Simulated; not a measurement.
# Sb2Mn4O4, PBE +U: a self-consistent calculation at fixed positions

Program: an electronic-structure code (development build), plane waves with its own PAW datasets. The cell is a known structure type with other elements put in, at an estimated volume. It was generated, and needn't be a real material.

## Input

Lengths are in Å, energies in eV and positions fractional. Keys for the starting density, mixing and convergence are left out.

```yaml
crystal:
  lattice:
    - [0.0, 6.04374, 0.0]
    - [5.517459, 0.0, 0.0]
    - [2.75873, 3.02187, -4.475883]
  atoms:
    - { symbol: Sb, position: [0.359, 0.109, 0.782] }
    - { symbol: Sb, position: [0.641, 0.891, 0.218] }
    - { symbol: Mn, position: [0.5, 0.5, 0.0], spin: 4.5 }
    - { symbol: Mn, position: [0.0, 0.5, 0.0], spin: 4.5 }
    - { symbol: O, position: [0.834, 0.298, 0.404] }
    - { symbol: O, position: [0.262, 0.298, 0.404] }
    - { symbol: O, position: [0.166, 0.702, 0.596] }
    - { symbol: O, position: [0.738, 0.702, 0.596] }
    - { symbol: Mn, position: [0.0, 0.0, 0.5], spin: -4.5 }
    - { symbol: Mn, position: [0.0, 0.5, 0.5], spin: -4.5 }
kpoints:
  mp_grid: { grid: [4, 4, 4], shift: [0.0, 0.0, 0.5] }
magnetization:
  spin_polarized: true
scf:
  occupations: { method: methfessel_paxton, width: 0.0868 }
hamiltonian:
  pseudopotentials: { kind: paw }
  xc: pbe
  hubbard:
    sites: [{ species: Mn, l: d, u_eff: 3.78 }]
    projectors: all-electron-ortho-atomic
basis:
  ecutwfc: 420
```

## Result

- Free energy: -30825.0177 eV per cell, -3082.5018 eV per atom (its zero depends on the PAW datasets)
- Energy extrapolated to zero smearing: -30825.0166 eV per cell
- Valence electrons: 114
- k-points at the start of the run: 17
- Spin: collinear
- Total spin moment of the cell: about 0.3 μB

Electrons near each atom are the smooth valence density's integral over a sphere (radii in Å: Sb 1.40, Mn 1.40, O 0.95). The spheres may overlap, only waves up to 11 Å⁻¹ are summed, and the values aren't ionic charges. The spin moments are the program's own, from other spheres that don't overlap.

| Atom | Electrons | Spin moment, μB |
|---|---|---|
| Sb 1 | 12.90 | 0.00 |
| Sb 2 | 12.90 | 0.00 |
| Mn 3 | 14.84 | 3.42 |
| Mn 4 | 14.84 | 3.42 |
| O 5 | 5.81 | 0.02 |
| O 6 | 5.81 | 0.02 |
| O 7 | 5.81 | 0.02 |
| O 8 | 5.81 | 0.02 |
| Mn 9 | 15.00 | -3.56 |
| Mn 10 | 15.00 | -3.56 |

Long-wave Fourier components of the smooth valence density, as its integral over the cell times exp(-iG·r), in electrons:

| h k l | d, Å | Re | Im |
|---|---|---|---|
| 1 0 0 | 5.009 | 15.0 | 0.00 |
| 1 0 1 | 5.009 | -15.0 | 0.00 |
| 0 1 1 | 4.697 | -13.3 | 0.00 |
| 0 1 0 | 4.697 | -13.3 | 0.00 |
| 0 0 1 | 4.476 | -12.7 | 0.00 |
| 2 0 1 | 3.022 | -1.63 | 0.00 |
| 1 1 2 | 3.013 | 19.6 | 0.00 |
| 1 -1 -1 | 3.013 | -19.6 | 0.00 |
| 1 1 0 | 3.013 | -19.6 | 0.00 |
| 1 -1 1 | 3.013 | 19.6 | 0.00 |
| 0 2 1 | 2.759 | 33.0 | 0.00 |
| 1 0 2 | 2.676 | 35.8 | 0.00 |
| 1 0 -1 | 2.676 | -35.8 | 0.00 |
| 0 1 2 | 2.625 | -13.2 | 0.00 |

This state isn't known to be the ground state.
